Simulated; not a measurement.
# NiSnMn, a composed functional: a self-consistent calculation at fixed positions

Program: an electronic-structure code (development build), plane waves with its own PAW datasets. The cell is a known structure type with other elements put in, then strained and with its atoms displaced. It was generated, and needn't be a real material.

## Input

Lengths are in Å, energies in eV and positions fractional. Keys for the starting density, mixing and convergence are left out.

```yaml
crystal:
  lattice:
    - [0.060559, 2.847534, 2.920316]
    - [2.913962, 0.022934, 2.957941]
    - [2.95829, 2.929487, -0.021394]
  atoms:
    - { symbol: Ni, position: [0.50973, 0.438313, 0.503572] }
    - { symbol: Sn, position: [0.982921, 0.992244, 0.060536] }
    - { symbol: Mn, position: [0.203149, 0.245833, 0.28617] }
kpoints:
  mp_grid: { grid: [4, 3, 3], shift: [0, 0, 0] }
magnetization:
  spin_polarized: false
scf:
  occupations: { method: fermi_dirac, width: 0.0345 }
hamiltonian:
  pseudopotentials: { kind: paw }
  xc: { exchange: pbesol, correlation: pbesol, exx: { coeff: 0.235 } }
basis:
  ecutwfc: 420
```

## Result

The hybrid ran on the mesh above. Its free energy and density were then corrected to a 6×5×5 mesh, by adding the change that a PBEsol run showed between the two meshes.

- Free energy: -15657.5219 eV per cell, -5219.1740 eV per atom (its zero depends on the PAW datasets)
- Valence electrons: 47
- k-points at the start of the run: 19
- Spin: not polarised

Electrons near each atom are the smooth valence density's integral over a sphere (radii in Å: Ni 1.38, Sn 1.40, Mn 1.40). The spheres may overlap, only waves up to 11 Å⁻¹ are summed, and the values aren't ionic charges.

| Atom | Electrons |
|---|---|
| Ni 1 | 17.72 |
| Sn 2 | 12.54 |
| Mn 3 | 14.90 |

Long-wave Fourier components of the smooth valence density, as its integral over the cell times exp(-iG·r), in electrons:

| h k l | d, Å | Re | Im |
|---|---|---|---|
| 0 0 1 | 3.418 | -8.57 | -14.0 |
| 1 1 1 | 3.385 | -6.04 | 4.74 |
| 0 1 0 | 3.348 | -4.09 | -16.1 |
| 1 0 0 | 3.291 | -2.25 | -8.67 |
| 1 1 0 | 2.949 | 10.9 | 2.31 |
| 0 1 1 | 2.904 | 10.0 | 4.32 |
| 1 0 1 | 2.875 | 10.8 | -3.93 |
| 1 1 2 | 2.082 | 22.5 | -1.12 |
| 0 1 -1 | 2.080 | 22.5 | 8.55 |
| 1 2 1 | 2.076 | 21.4 | 6.88 |
| 1 0 -1 | 2.063 | 22.3 | 6.00 |
| 2 1 1 | 2.038 | 22.8 | 4.84 |
| 1 -1 0 | 2.007 | 21.9 | -2.30 |
| 1 1 -1 | 1.785 | -1.69 | -6.56 |

This state isn't known to be the ground state.
